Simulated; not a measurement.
# Se5Pt2Na5, r2SCAN: a self-consistent calculation at fixed positions

Program: an electronic-structure code (development build), plane waves with its own PAW datasets. The cell is a known structure type with other elements put in, then strained and with its atoms displaced. It was generated, and needn't be a real material.

## Input

Lengths are in Å, energies in eV and positions fractional. Keys for the starting density, mixing and convergence are left out.

```yaml
crystal:
  lattice:
    - [-0.063192, 0.041159, 6.675252]
    - [4.689508, -4.899808, 3.260897]
    - [4.772859, 4.919968, -3.353826]
  atoms:
    - { symbol: Se, position: [0.003882, 0.300611, 0.3192] }
    - { symbol: Se, position: [0.310594, 0.693717, 0.310163] }
    - { symbol: Se, position: [0.996841, 0.6897, 0.707454] }
    - { symbol: Se, position: [0.69379, 0.314052, 0.692478] }
    - { symbol: Pt, position: [0.727433, 0.498011, 0.493157] }
    - { symbol: Pt, position: [0.244997, 0.494142, 0.498789] }
    - { symbol: Se, position: [0.506818, 0.007767, 0.001139] }
    - { symbol: Na, position: [0.964779, 0.988053, 0.0014] }
    - { symbol: Na, position: [0.513476, 0.006967, 0.404856] }
    - { symbol: Na, position: [0.530975, 0.573793, 0.999755] }
    - { symbol: Na, position: [0.097641, 0.002872, 0.583497] }
    - { symbol: Na, position: [0.097169, 0.405559, 0.002382] }
kpoints:
  mp_grid: { grid: [3, 3, 3], shift: [0.5, 0.5, 0.5] }
magnetization:
  spin_polarized: false
scf:
  occupations: { method: gaussian, width: 0.016 }
  lower_state_search: "off"
hamiltonian:
  pseudopotentials: { kind: paw }
  xc: r2scan
basis:
  ecutwfc: 500
```

## Result

- Free energy: -59915.2743 eV per cell, -4992.9395 eV per atom (its zero depends on the PAW datasets)
- Energy extrapolated to zero smearing: -59915.2734 eV per cell
- Valence electrons: 161
- k-points at the start of the run: 14
- Spin: not polarised

Electrons near each atom are the smooth valence density's integral over a sphere (radii in Å: Se 1.40, Pt 1.40, Na 1.40). The spheres may overlap, only waves up to 11 Å⁻¹ are summed, and the values aren't ionic charges.

| Atom | Electrons |
|---|---|
| Se 1 | 15.16 |
| Se 2 | 15.12 |
| Se 3 | 15.03 |
| Se 4 | 15.14 |
| Pt 5 | 17.02 |
| Pt 6 | 16.96 |
| Se 7 | 14.89 |
| Na 8 | 8.23 |
| Na 9 | 8.22 |
| Na 10 | 8.20 |
| Na 11 | 8.21 |
| Na 12 | 8.23 |

Long-wave Fourier components of the smooth valence density, as its integral over the cell times exp(-iG·r), in electrons:

| h k l | d, Å | Re | Im |
|---|---|---|---|
| 0 0 1 | 6.842 | -27.3 | -0.66 |
| 0 1 0 | 6.812 | -27.8 | -2.36 |
| 1 0 0 | 5.559 | 7.07 | -4.68 |
| 1 0 -1 | 5.504 | 10.6 | -5.70 |
| 1 1 -1 | 5.495 | 6.37 | -2.25 |
| 1 1 0 | 5.405 | 9.36 | -5.89 |
| 0 1 -1 | 4.930 | 31.9 | 3.42 |
| 0 1 1 | 4.731 | 30.1 | 0.56 |
| 1 -1 0 | 3.686 | -26.3 | 6.00 |
| 1 0 1 | 3.665 | -28.5 | 10.7 |
| 1 1 -2 | 3.658 | -27.7 | 7.33 |
| 1 -1 -1 | 3.627 | -31.5 | 4.48 |
| 1 2 -1 | 3.620 | -30.6 | 10.3 |
| 1 0 -2 | 3.618 | -29.9 | 6.17 |

This state isn't known to be the ground state.
